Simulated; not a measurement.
# Tl2Ba3Cl2F5, PBE: a self-consistent calculation at fixed positions

Program: an electronic-structure code (development build), plane waves with its own PAW datasets. The cell is a known structure type with other elements put in, then strained and with its atoms displaced. It was generated, and needn't be a real material.

## Input

Lengths are in Å, energies in eV and positions fractional. Keys for the starting density, mixing and convergence are left out.

```yaml
crystal:
  lattice:
    - [0.029061, 4.248934, -0.102146]
    - [4.39285, 0.029061, -0.027956]
    - [2.292471, 2.436836, -12.947561]
  atoms:
    - { symbol: Tl, position: [0.58288, 0.582377, 0.836361] }
    - { symbol: Tl, position: [0.410826, 0.41519, 0.162621] }
    - { symbol: Ba, position: [0.007733, 0.992188, 0.999531] }
    - { symbol: Ba, position: [0.169737, 0.157377, 0.674284] }
    - { symbol: Ba, position: [0.845517, 0.842992, 0.330611] }
    - { symbol: Cl, position: [0.707216, 0.732781, 0.586483] }
    - { symbol: Cl, position: [0.287763, 0.300972, 0.421721] }
    - { symbol: F, position: [0.485203, 0.487715, 0.006542] }
    - { symbol: F, position: [0.589613, 0.085483, 0.816593] }
    - { symbol: F, position: [0.086458, 0.576407, 0.816591] }
    - { symbol: F, position: [0.410714, 0.901569, 0.184255] }
    - { symbol: F, position: [0.897802, 0.411708, 0.180852] }
kpoints:
  mp_grid: { grid: [4, 4, 2], shift: [0.5, 0.0, 0.5] }
magnetization:
  spin_polarized: false
scf:
  occupations: { method: fermi_dirac }
  lower_state_search: "off"
hamiltonian:
  pseudopotentials: { kind: paw }
  xc: pbe
basis:
  ecutwfc: 420
```

## Result

- Free energy: -46945.8128 eV per cell, -3912.1511 eV per atom (its zero depends on the PAW datasets)
- Energy extrapolated to zero smearing: -46945.7508 eV per cell
- Valence electrons: 105
- k-points at the start of the run: 16
- Spin: not polarised

Electrons near each atom are the smooth valence density's integral over a sphere (radii in Å: Tl 1.40, Ba 1.40, Cl 1.28, F 0.96). The spheres may overlap, only waves up to 11 Å⁻¹ are summed, and the values aren't ionic charges.

| Atom | Electrons |
|---|---|
| Tl 1 | 11.68 |
| Tl 2 | 11.77 |
| Ba 3 | 7.40 |
| Ba 4 | 7.36 |
| Ba 5 | 7.34 |
| Cl 6 | 6.23 |
| Cl 7 | 6.23 |
| F 8 | 6.78 |
| F 9 | 6.75 |
| F 10 | 6.77 |
| F 11 | 6.75 |
| F 12 | 6.77 |

Long-wave Fourier components of the smooth valence density, as its integral over the cell times exp(-iG·r), in electrons:

| h k l | d, Å | Re | Im |
|---|---|---|---|
| 0 0 1 | 12.871 | 20.0 | 0.24 |
| 0 0 2 | 6.436 | -16.0 | -0.72 |
| 0 1 1 | 4.338 | -14.4 | 0.17 |
| 0 1 0 | 4.321 | -13.2 | -0.12 |
| 0 0 3 | 4.290 | -19.7 | -1.53 |
| 1 0 1 | 4.221 | -14.0 | -0.63 |
| 1 0 0 | 4.157 | -13.6 | -1.00 |
| 0 1 2 | 3.929 | -4.53 | -0.42 |
| 0 1 -1 | 3.891 | -5.84 | -1.20 |
| 1 0 2 | 3.878 | -4.76 | 0.13 |
| 1 0 -1 | 3.736 | -4.63 | -0.55 |
| 0 1 3 | 3.362 | 7.47 | 2.31 |
| 1 0 3 | 3.354 | 7.16 | -0.40 |
| 0 1 -2 | 3.321 | 6.70 | -0.42 |

This state isn't known to be the ground state.
